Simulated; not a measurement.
# Be2H, PBE: a self-consistent calculation at fixed positions

Program: an electronic-structure code (development build), plane waves with its own PAW datasets. The cell is a known structure type with other elements put in, at an estimated volume. It was generated, and needn't be a real material.

## Input

Lengths are in Å, energies in eV and positions fractional. Keys for the starting density, mixing and convergence are left out.

```yaml
crystal:
  lattice:
    - [0.0, 2.131094, 2.131094]
    - [2.131094, 0.0, 2.131094]
    - [2.131094, 2.131094, 0.0]
  atoms:
    - { symbol: Be, position: [0.25, 0.25, 0.25] }
    - { symbol: Be, position: [0.75, 0.75, 0.75] }
    - { symbol: H, position: [0.0, 0.0, 0.0] }
kpoints:
  mp_grid: { grid: [7, 7, 7], shift: [0.0, 0.0, 0.0] }
magnetization:
  spin_polarized: false
scf:
  occupations: { method: fermi_dirac, width: 0.0537 }
  lower_state_search: "off"
hamiltonian:
  pseudopotentials: { kind: paw }
  xc: pbe
basis:
  ecutwfc: 420
```

## Result

- Free energy: -198.5840 eV per cell, -66.1947 eV per atom (its zero depends on the PAW datasets)
- Energy extrapolated to zero smearing: -198.5791 eV per cell
- Valence electrons: 5
- k-points at the start of the run: 20
- Spin: not polarised

Electrons near each atom are the smooth valence density's integral over a sphere (radii in Å: Be 1.31, H 0.66). The spheres may overlap, only waves up to 11 Å⁻¹ are summed, and the values aren't ionic charges.

| Atom | Electrons |
|---|---|
| Be 1 | 2.34 |
| Be 2 | 2.34 |
| H 3 | 0.64 |

Long-wave Fourier components of the smooth valence density, as its integral over the cell times exp(-iG·r), in electrons:

| h k l | d, Å | Re | Im |
|---|---|---|---|
| 0 0 1 | 2.461 | 0.49 | 0.00 |
| 0 1 0 | 2.461 | 0.49 | 0.00 |
| 1 0 0 | 2.461 | 0.49 | 0.00 |
| 1 1 1 | 2.461 | 0.49 | 0.00 |
| 0 1 1 | 2.131 | 0.22 | 0.00 |
| 1 0 1 | 2.131 | 0.22 | 0.00 |
| 1 1 0 | 2.131 | 0.22 | 0.00 |
| 1 2 1 | 1.507 | 0.08 | 0.00 |
| 2 1 1 | 1.507 | 0.08 | 0.00 |
| 0 1 -1 | 1.507 | 0.08 | 0.00 |
| 1 0 -1 | 1.507 | 0.08 | 0.00 |
| 1 1 2 | 1.507 | 0.08 | 0.00 |
| 1 -1 0 | 1.507 | 0.08 | 0.00 |
| 0 1 2 | 1.285 | 0.13 | 0.00 |

This state isn't known to be the ground state.
